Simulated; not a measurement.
# Yb2P2, PBE +U: a self-consistent calculation at fixed positions

Program: an electronic-structure code (development build), plane waves with its own PAW datasets. The cell is a known structure type with other elements put in, at an estimated volume. It was generated, and needn't be a real material.

## Input

Lengths are in Å, energies in eV and positions fractional. Keys for the starting density, mixing and convergence are left out.

```yaml
crystal:
  lattice:
    - [2.80473089, 2.80473089, 0.0]
    - [-2.80473089, 2.80473089, 0.0]
    - [0.0, 0.0, 5.60946178]
  atoms:
    - { symbol: Yb, position: [0.0, 0.0, 0.0], spin: 0.7 }
    - { symbol: Yb, position: [0.5, 0.5, 0.5], spin: -0.7 }
    - { symbol: P, position: [0.0, 0.0, 0.5] }
    - { symbol: P, position: [0.5, 0.5, 0.0] }
  symmetry: { detect: false, time_reversal: true }
kpoints:
  mp_grid: { grid: [5, 5, 3], shift: [0.0, 0.0, 0.0] }
magnetization:
  spin_polarized: true
scf:
  occupations: { method: fermi_dirac, width: 0.0829 }
hamiltonian:
  pseudopotentials: { kind: paw }
  xc: pbe
  hubbard:
    projectors: all-electron-ortho-atomic
    sites: [{ species: Yb, l: f, u_eff: 4.51 }]
basis:
  ecutwfc: 420
```

## Result

- Free energy: -29104.6706 eV per cell, -7276.1677 eV per atom (its zero depends on the PAW datasets)
- Energy extrapolated to zero smearing: -29104.6158 eV per cell
- Valence electrons: 58
- k-points at the start of the run: 38
- Spin: collinear
- Total spin moment of the cell: about 0.0 μB

Electrons near each atom are the smooth valence density's integral over a sphere (radii in Å: Yb 1.40, P 1.39). The spheres may overlap, only waves up to 11 Å⁻¹ are summed, and the values aren't ionic charges. The spin moments are the program's own, from other spheres that don't overlap.

| Atom | Electrons | Spin moment, μB |
|---|---|---|
| Yb 1 | 22.03 | 0.57 |
| Yb 2 | 22.03 | -0.57 |
| P 3 | 4.60 | 0.00 |
| P 4 | 4.60 | 0.00 |

Long-wave Fourier components of the smooth valence density, as its integral over the cell times exp(-iG·r), in electrons:

| h k l | d, Å | Re | Im |
|---|---|---|---|
| 0 1 1 | 3.239 | 29.9 | 0.00 |
| 0 1 -1 | 3.239 | 29.9 | 0.00 |
| 1 0 1 | 3.239 | 29.9 | 0.00 |
| 1 0 -1 | 3.239 | 29.9 | 0.00 |
| 0 0 2 | 2.805 | 34.5 | 0.00 |
| 1 1 0 | 2.805 | 34.5 | 0.00 |
| 1 -1 0 | 2.805 | 34.5 | 0.00 |
| 0 2 0 | 1.983 | 24.0 | 0.00 |
| 1 1 2 | 1.983 | 24.0 | 0.00 |
| 1 1 -2 | 1.983 | 24.0 | 0.00 |
| 1 -1 2 | 1.983 | 24.0 | 0.00 |
| 1 -1 -2 | 1.983 | 24.0 | 0.00 |
| 2 0 0 | 1.983 | 24.0 | 0.00 |
| 0 1 3 | 1.691 | 19.4 | 0.00 |

A later search on this cell and these settings reached a lower state, so the state above isn't the ground state.
